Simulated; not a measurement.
# RbHgN3O6, r2SCAN: a self-consistent calculation at fixed positions

Program: an electronic-structure code (development build), plane waves with its own PAW datasets. The cell is strained, with displaced atoms. It was generated, and needn't be a real material.

## Input

Lengths are in Å, energies in eV and positions fractional. Keys for the starting density, mixing and convergence are left out.

```yaml
crystal:
  lattice:
    - [5.492412, 0.125415, -0.033014]
    - [0.125415, 5.602404, -0.039351]
    - [-0.033014, -0.039351, 5.660325]
  atoms:
    - { symbol: Rb, position: [0.006703, 0.982165, 0.016551] }
    - { symbol: Hg, position: [0.468232, 0.462455, 0.512159] }
    - { symbol: "N", position: [0.976426, 0.503765, 0.49572] }
    - { symbol: "N", position: [0.448616, 0.01358, 0.487045] }
    - { symbol: "N", position: [0.482529, 0.510524, 0.990197] }
    - { symbol: O, position: [0.963189, 0.23514, 0.498444] }
    - { symbol: O, position: [0.995455, 0.75522, 0.490954] }
    - { symbol: O, position: [0.518208, 0.987629, 0.233969] }
    - { symbol: O, position: [0.515498, 0.993327, 0.745621] }
    - { symbol: O, position: [0.237544, 0.509436, 0.99452] }
    - { symbol: O, position: [0.731499, 0.521352, 0.998331] }
kpoints:
  mp_grid: { grid: [4, 3, 3], shift: [0.5, 0.0, 0.0] }
magnetization:
  spin_polarized: false
scf:
  occupations: { method: fermi_dirac }
  lower_state_search: "off"
hamiltonian:
  pseudopotentials: { kind: paw }
  xc: r2scan
basis:
  ecutwfc: 500
```

## Result

- Free energy: -21647.2743 eV per cell, -1967.9340 eV per atom (its zero depends on the PAW datasets)
- Energy extrapolated to zero smearing: -21647.0724 eV per cell
- Valence electrons: 80
- k-points at the start of the run: 18
- Spin: not polarised

Electrons near each atom are the smooth valence density's integral over a sphere (radii in Å: Rb 1.40, Hg 1.40, N 1.02, O 0.95). The spheres may overlap, only waves up to 11 Å⁻¹ are summed, and the values aren't ionic charges.

| Atom | Electrons |
|---|---|
| Rb 1 | 7.46 |
| Hg 2 | 18.45 |
| N 3 | 4.82 |
| N 4 | 4.72 |
| N 5 | 5.21 |
| O 6 | 5.41 |
| O 7 | 5.52 |
| O 8 | 5.50 |
| O 9 | 5.48 |
| O 10 | 5.63 |
| O 11 | 5.57 |

Long-wave Fourier components of the smooth valence density, as its integral over the cell times exp(-iG·r), in electrons:

| h k l | d, Å | Re | Im |
|---|---|---|---|
| 0 0 1 | 5.660 | -14.3 | 0.32 |
| 0 1 0 | 5.598 | -13.1 | -1.52 |
| 1 0 0 | 5.488 | -14.4 | -2.34 |
| 1 1 0 | 4.010 | 6.96 | 6.23 |
| 0 1 -1 | 4.007 | 5.72 | 7.99 |
| 1 0 -1 | 3.962 | 5.67 | 3.93 |
| 0 1 1 | 3.953 | 7.03 | 3.28 |
| 1 0 1 | 3.918 | 6.32 | -0.31 |
| 1 -1 0 | 3.833 | 7.20 | -1.18 |
| 1 1 -1 | 3.300 | 0.71 | -5.11 |
| 1 1 1 | 3.245 | -0.27 | -3.11 |
| 1 -1 1 | 3.176 | 0.74 | 3.44 |
| 1 -1 -1 | 3.172 | 1.31 | 1.45 |
| 0 0 2 | 2.830 | 32.1 | -1.76 |

This state isn't known to be the ground state.
